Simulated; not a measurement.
# Cl8Li3ScZn2, PBEsol: a self-consistent calculation at fixed positions

Program: an electronic-structure code (development build), plane waves with its own PAW datasets. The cell is a crystal's, with a point defect. It was generated, and needn't be a real material.

## Input

Lengths are in Å, energies in eV and positions fractional. Keys for the starting density, mixing and convergence are left out.

```yaml
crystal:
  lattice:
    - [-0.004843, 5.307217, 5.225131]
    - [5.248063, -0.051418, 5.271705]
    - [5.345003, 5.450731, -0.148358]
  atoms:
    - { symbol: Cl, position: [0.258523, 0.246833, 0.251742] }
    - { symbol: Cl, position: [0.23297, 0.739923, 0.778869] }
    - { symbol: Cl, position: [0.257762, 0.2457, 0.755403] }
    - { symbol: Cl, position: [0.751487, 0.236391, 0.767563] }
    - { symbol: Cl, position: [0.716951, 0.272508, 0.247336] }
    - { symbol: Cl, position: [0.720448, 0.736936, 0.751142] }
    - { symbol: Cl, position: [0.247972, 0.729072, 0.24141] }
    - { symbol: Cl, position: [0.764068, 0.757895, 0.259845] }
    - { symbol: Li, position: [0.502407, 0.501819, 0.498395] }
    - { symbol: Sc, position: [0.9929, 0.530758, 0.525213] }
    - { symbol: Li, position: [0.49426, 0.491364, 0.991947] }
    - { symbol: Li, position: [0.502874, 0.023738, 0.471751] }
    - { symbol: Zn, position: [0.134344, 0.096813, 0.123135] }
    - { symbol: Zn, position: [0.851799, 0.885765, 0.906008] }
kpoints:
  mp_grid: { grid: [3, 3, 3], shift: [0.5, 0.5, 0.0] }
magnetization:
  spin_polarized: false
scf:
  occupations: { method: fermi_dirac }
  lower_state_search: "off"
hamiltonian:
  pseudopotentials: { kind: paw }
  xc: pbesol
total_charge: -1
basis:
  ecutwfc: 420
```

## Result

- Free energy: -17780.9279 eV per cell, -1270.0663 eV per atom (its zero depends on the PAW datasets)
- Energy extrapolated to zero smearing: -17780.8131 eV per cell
- Valence electrons: 101
- k-points at the start of the run: 14
- Spin: not polarised

Electrons near each atom are the smooth valence density's integral over a sphere (radii in Å: Cl 1.28, Li 1.40, Sc 1.40, Zn 1.40). The spheres may overlap, only waves up to 11 Å⁻¹ are summed, and the values aren't ionic charges.

| Atom | Electrons |
|---|---|
| Cl 1 | 6.24 |
| Cl 2 | 6.24 |
| Cl 3 | 6.26 |
| Cl 4 | 6.30 |
| Cl 5 | 6.23 |
| Cl 6 | 6.29 |
| Cl 7 | 6.31 |
| Cl 8 | 6.29 |
| Li 9 | 2.46 |
| Sc 10 | 9.68 |
| Li 11 | 2.69 |
| Li 12 | 2.61 |
| Zn 13 | 11.34 |
| Zn 14 | 11.53 |

Long-wave Fourier components of the smooth valence density, as its integral over the cell times exp(-iG·r), in electrons:

| h k l | d, Å | Re | Im |
|---|---|---|---|
| 0 0 1 | 6.317 | 7.09 | -0.56 |
| 0 1 0 | 6.165 | 3.94 | 2.15 |
| 1 0 0 | 6.097 | 13.7 | 0.77 |
| 1 1 1 | 6.088 | 2.63 | -2.25 |
| 1 0 1 | 5.401 | -6.51 | 0.35 |
| 1 1 0 | 5.319 | -5.85 | 4.09 |
| 0 1 1 | 5.298 | 10.4 | -2.40 |
| 0 1 -1 | 3.860 | 24.4 | 2.47 |
| 1 1 2 | 3.814 | -23.1 | 4.18 |
| 1 0 -1 | 3.789 | 13.0 | -0.51 |
| 1 -1 0 | 3.751 | 13.3 | -3.50 |
| 2 1 1 | 3.723 | -13.8 | 0.94 |
| 1 2 1 | 3.719 | -23.0 | 6.11 |
| 1 0 2 | 3.301 | -8.72 | -1.05 |

This state isn't known to be the ground state.
